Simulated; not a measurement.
# ClBi2O4Nd, PBE: a self-consistent calculation at fixed positions

Program: an electronic-structure code (development build), plane waves with its own PAW datasets. The cell is a known structure type with other elements put in, then strained and with its atoms displaced. It was generated, and needn't be a real material.

## Input

Lengths are in Å, energies in eV and positions fractional. Keys for the starting density, mixing and convergence are left out.

```yaml
crystal:
  lattice:
    - [3.922575, 0.029999, 0.018174]
    - [0.029999, 3.975134, 0.062303]
    - [0.042044, 0.144137, 9.149099]
  atoms:
    - { symbol: Cl, position: [0.996346, 0.976463, 0.485492] }
    - { symbol: Bi, position: [0.530576, 0.526755, 0.725646] }
    - { symbol: Bi, position: [0.490556, 0.515132, 0.292173] }
    - { symbol: O, position: [0.445803, 0.947836, 0.85837] }
    - { symbol: O, position: [0.027178, 0.462952, 0.856591] }
    - { symbol: O, position: [0.496699, 0.020061, 0.153902] }
    - { symbol: O, position: [0.985191, 0.564073, 0.144814] }
    - { symbol: Nd, position: [0.977338, 0.000347, 0.007763] }
kpoints:
  mp_grid: { grid: [5, 5, 2], shift: [0.0, 0.5, 0.0] }
magnetization:
  spin_polarized: false
scf:
  occupations: { method: fermi_dirac }
  lower_state_search: "off"
hamiltonian:
  pseudopotentials: { kind: paw }
  xc: pbe
basis:
  ecutwfc: 420
```

## Result

- Free energy: -35476.3567 eV per cell, -4434.5446 eV per atom (its zero depends on the PAW datasets)
- Energy extrapolated to zero smearing: -35476.0607 eV per cell
- Valence electrons: 75
- k-points at the start of the run: 26
- Spin: not polarised

Electrons near each atom are the smooth valence density's integral over a sphere (radii in Å: Cl 1.28, Bi 1.40, O 0.95, Nd 1.40). The spheres may overlap, only waves up to 11 Å⁻¹ are summed, and the values aren't ionic charges.

| Atom | Electrons |
|---|---|
| Cl 1 | 6.17 |
| Bi 2 | 12.69 |
| Bi 3 | 12.56 |
| O 4 | 5.67 |
| O 5 | 5.64 |
| O 6 | 5.64 |
| O 7 | 5.67 |
| Nd 8 | 11.73 |

Long-wave Fourier components of the smooth valence density, as its integral over the cell times exp(-iG·r), in electrons:

| h k l | d, Å | Re | Im |
|---|---|---|---|
| 0 0 1 | 9.145 | 14.7 | -1.20 |
| 0 0 2 | 4.573 | -10.5 | 2.47 |
| 0 1 0 | 3.973 | -5.91 | 5.11 |
| 1 0 0 | 3.922 | -5.97 | 0.41 |
| 0 1 1 | 3.687 | 7.76 | -1.54 |
| 1 0 1 | 3.616 | 7.82 | -0.91 |
| 0 1 -1 | 3.603 | 7.45 | 1.55 |
| 1 0 -1 | 3.593 | 7.71 | 0.03 |
| 0 0 3 | 3.049 | -4.49 | -2.42 |
| 0 1 2 | 3.047 | 24.6 | -3.53 |
| 1 0 2 | 2.990 | 27.6 | -1.15 |
| 1 0 -2 | 2.964 | 20.7 | 1.97 |
| 0 1 -2 | 2.954 | 22.5 | 0.20 |
| 1 1 0 | 2.812 | 7.15 | -2.62 |

This state isn't known to be the ground state.
